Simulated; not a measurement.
# Rb2PdAs6, PBEsol: a self-consistent calculation at fixed positions

Program: an electronic-structure code (development build), plane waves with its own PAW datasets. The cell is a known structure type with other elements put in, then strained and with its atoms displaced. It was generated, and needn't be a real material.

## Input

Lengths are in Å, energies in eV and positions fractional. Keys for the starting density, mixing and convergence are left out.

```yaml
crystal:
  lattice:
    - [-0.038117, 4.725052, 4.818482]
    - [4.882985, -0.053062, 4.833427]
    - [4.870062, 4.727075, -0.04014]
  atoms:
    - { symbol: Rb, position: [0.220378, 0.280458, 0.255509] }
    - { symbol: Rb, position: [0.774732, 0.761696, 0.749218] }
    - { symbol: Pd, position: [0.974021, 0.018634, 0.992936] }
    - { symbol: As, position: [0.740941, 0.214322, 0.264055] }
    - { symbol: As, position: [0.261032, 0.746023, 0.253024] }
    - { symbol: As, position: [0.247303, 0.716768, 0.766567] }
    - { symbol: As, position: [0.747427, 0.261177, 0.738274] }
    - { symbol: As, position: [0.233693, 0.230462, 0.767997] }
    - { symbol: As, position: [0.768779, 0.747396, 0.231495] }
kpoints:
  mp_grid: { grid: [3, 3, 3], shift: [0.0, 0.5, 0.0] }
magnetization:
  spin_polarized: false
scf:
  occupations: { method: fermi_dirac }
  lower_state_search: "off"
hamiltonian:
  pseudopotentials: { kind: paw }
  xc: pbesol
basis:
  ecutwfc: 420
```

## Result

- Free energy: -42215.5023 eV per cell, -4690.6114 eV per atom (its zero depends on the PAW datasets)
- Energy extrapolated to zero smearing: -42215.3806 eV per cell
- Valence electrons: 126
- k-points at the start of the run: 14
- Spin: not polarised

Electrons near each atom are the smooth valence density's integral over a sphere (radii in Å: Rb 1.40, Pd 1.40, As 1.40). The spheres may overlap, only waves up to 11 Å⁻¹ are summed, and the values aren't ionic charges.

| Atom | Electrons |
|---|---|
| Rb 1 | 7.54 |
| Rb 2 | 7.54 |
| Pd 3 | 17.96 |
| As 4 | 13.86 |
| As 5 | 13.65 |
| As 6 | 13.69 |
| As 7 | 13.86 |
| As 8 | 13.86 |
| As 9 | 13.85 |

Long-wave Fourier components of the smooth valence density, as its integral over the cell times exp(-iG·r), in electrons:

| h k l | d, Å | Re | Im |
|---|---|---|---|
| 0 1 0 | 5.609 | 15.1 | -1.54 |
| 0 0 1 | 5.589 | 17.3 | 0.66 |
| 1 0 0 | 5.585 | 19.0 | 2.57 |
| 1 1 1 | 5.527 | 15.4 | 1.82 |
| 0 1 1 | 4.895 | 27.5 | -0.32 |
| 1 1 0 | 4.846 | 27.0 | 5.72 |
| 1 0 1 | 4.752 | 27.0 | 1.40 |
| 1 0 -1 | 3.453 | 1.21 | -2.05 |
| 1 2 1 | 3.435 | 2.17 | -14.6 |
| 1 -1 0 | 3.428 | 0.23 | 7.20 |
| 0 1 -1 | 3.413 | -0.12 | 3.10 |
| 1 1 2 | 3.392 | 0.48 | 0.27 |
| 2 1 1 | 3.373 | -0.20 | 6.11 |
| 1 -1 -1 | 2.951 | 11.8 | 2.16 |

This state isn't known to be the ground state.
